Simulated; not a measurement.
# NdP2Ni2, a composed functional: a self-consistent calculation at fixed positions

Program: an electronic-structure code (development build), plane waves with its own PAW datasets. The cell is strained, with displaced atoms. It was generated, and needn't be a real material.

## Input

Lengths are in Å, energies in eV and positions fractional. Keys for the starting density, mixing and convergence are left out.

```yaml
crystal:
  lattice:
    - [0.081305, 4.06694, -0.000442]
    - [4.124218, 0.081305, -0.008252]
    - [2.112664, 2.074653, -4.841004]
  atoms:
    - { symbol: Nd, position: [0.932366, 0.930801, 0.083905] }
    - { symbol: P, position: [0.342022, 0.298779, 0.286743] }
    - { symbol: P, position: [0.567859, 0.642168, 0.755774] }
    - { symbol: Ni, position: [0.836682, 0.272351, 0.491153] }
    - { symbol: Ni, position: [0.195117, 0.770158, 0.530822] }
kpoints:
  mp_grid: { grid: [5, 5, 4], shift: [0.0, 0.5, 0.5] }
magnetization:
  spin_polarized: false
scf:
  occupations: { method: cold, width: 0.01 }
  lower_state_search: "off"
hamiltonian:
  pseudopotentials: { kind: paw }
  xc: { exchange: { rpbe: 0.21, rpw86: 0.79 }, correlation: vwn5 }
basis:
  ecutwfc: 420
```

## Result

- Free energy: -20800.9985 eV per cell, -4160.1997 eV per atom (its zero depends on the PAW datasets)
- Energy extrapolated to zero smearing: -20800.9985 eV per cell
- Valence electrons: 60
- k-points at the start of the run: 50
- Spin: not polarised

Electrons near each atom are the smooth valence density's integral over a sphere (radii in Å: Nd 1.40, P 1.39, Ni 1.38). The spheres may overlap, only waves up to 11 Å⁻¹ are summed, and the values aren't ionic charges.

| Atom | Electrons |
|---|---|
| Nd 1 | 11.62 |
| P 2 | 5.49 |
| P 3 | 4.73 |
| Ni 4 | 18.19 |
| Ni 5 | 18.16 |

Long-wave Fourier components of the smooth valence density, as its integral over the cell times exp(-iG·r), in electrons:

| h k l | d, Å | Re | Im |
|---|---|---|---|
| 0 0 1 | 4.837 | -23.7 | -2.85 |
| 0 1 1 | 3.797 | 0.40 | -0.31 |
| 0 1 0 | 3.786 | 4.94 | 3.13 |
| 1 0 1 | 3.747 | -4.03 | 0.28 |
| 1 0 0 | 3.747 | 16.6 | 1.03 |
| 1 1 1 | 2.953 | -15.1 | 11.0 |
| 1 -1 0 | 2.838 | -15.0 | -0.56 |
| 0 1 2 | 2.545 | 11.5 | -4.76 |
| 0 1 -1 | 2.535 | 8.35 | 4.71 |
| 1 0 2 | 2.526 | 10.9 | -4.15 |
| 1 0 -1 | 2.526 | -9.02 | 5.35 |
| 1 1 2 | 2.524 | 27.8 | -9.91 |
| 1 1 0 | 2.517 | 24.7 | -1.63 |
| 1 -1 -1 | 2.451 | 25.3 | 4.61 |

This state isn't known to be the ground state.
